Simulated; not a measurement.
# H, r2SCAN: a self-consistent calculation at fixed positions

Program: an electronic-structure code (development build), plane waves with its own PAW datasets. The cell is a known structure type with other elements put in, at an estimated volume. It was generated, and needn't be a real material.

## Input

Lengths are in Å, energies in eV and positions fractional. Keys for the starting density, mixing and convergence are left out.

```yaml
crystal:
  lattice:
    - [-1.164321, 1.164321, 1.164321]
    - [1.164321, -1.164321, 1.164321]
    - [1.164321, 1.164321, -1.164321]
  atoms:
    - { symbol: H, position: [0.0, 0.0, 0.0] }
kpoints:
  mp_grid: { grid: [11, 11, 11], shift: [0.5, 0.5, 0.5] }
magnetization:
  spin_polarized: false
scf:
  occupations: { method: cold, width: 0.1744 }
  lower_state_search: "off"
hamiltonian:
  pseudopotentials: { kind: paw }
  xc: r2scan
basis:
  ecutwfc: 500
```

## Result

- Free energy: -14.1338 eV per cell, -14.1338 eV per atom (its zero depends on the PAW datasets)
- Energy extrapolated to zero smearing: -14.1334 eV per cell
- Valence electrons: 1
- k-points at the start of the run: 56
- Spin: not polarised

Electrons near each atom are the smooth valence density's integral over a sphere (radii in Å: H 0.66). The spheres may overlap, only waves up to 11 Å⁻¹ are summed, and the values aren't ionic charges.

| Atom | Electrons |
|---|---|
| H 1 | 0.41 |

Long-wave Fourier components of the smooth valence density, as its integral over the cell times exp(-iG·r), in electrons:

| h k l | d, Å | Re | Im |
|---|---|---|---|
| 0 0 1 | 1.647 | 0.19 | 0.00 |
| 0 1 0 | 1.647 | 0.19 | 0.00 |
| 0 1 -1 | 1.647 | 0.19 | 0.00 |
| 1 0 0 | 1.647 | 0.19 | 0.00 |
| 1 0 -1 | 1.647 | 0.19 | 0.00 |
| 1 -1 0 | 1.647 | 0.19 | 0.00 |
| 1 1 -1 | 1.164 | 0.08 | 0.00 |
| 1 -1 1 | 1.164 | 0.08 | 0.00 |
| 1 -1 -1 | 1.164 | 0.08 | 0.00 |
| 0 1 1 | 0.951 | 0.05 | 0.00 |
| 0 1 -2 | 0.951 | 0.05 | 0.00 |
| 0 2 -1 | 0.951 | 0.05 | 0.00 |
| 1 0 1 | 0.951 | 0.05 | 0.00 |
| 1 0 -2 | 0.951 | 0.05 | 0.00 |

This state isn't known to be the ground state.
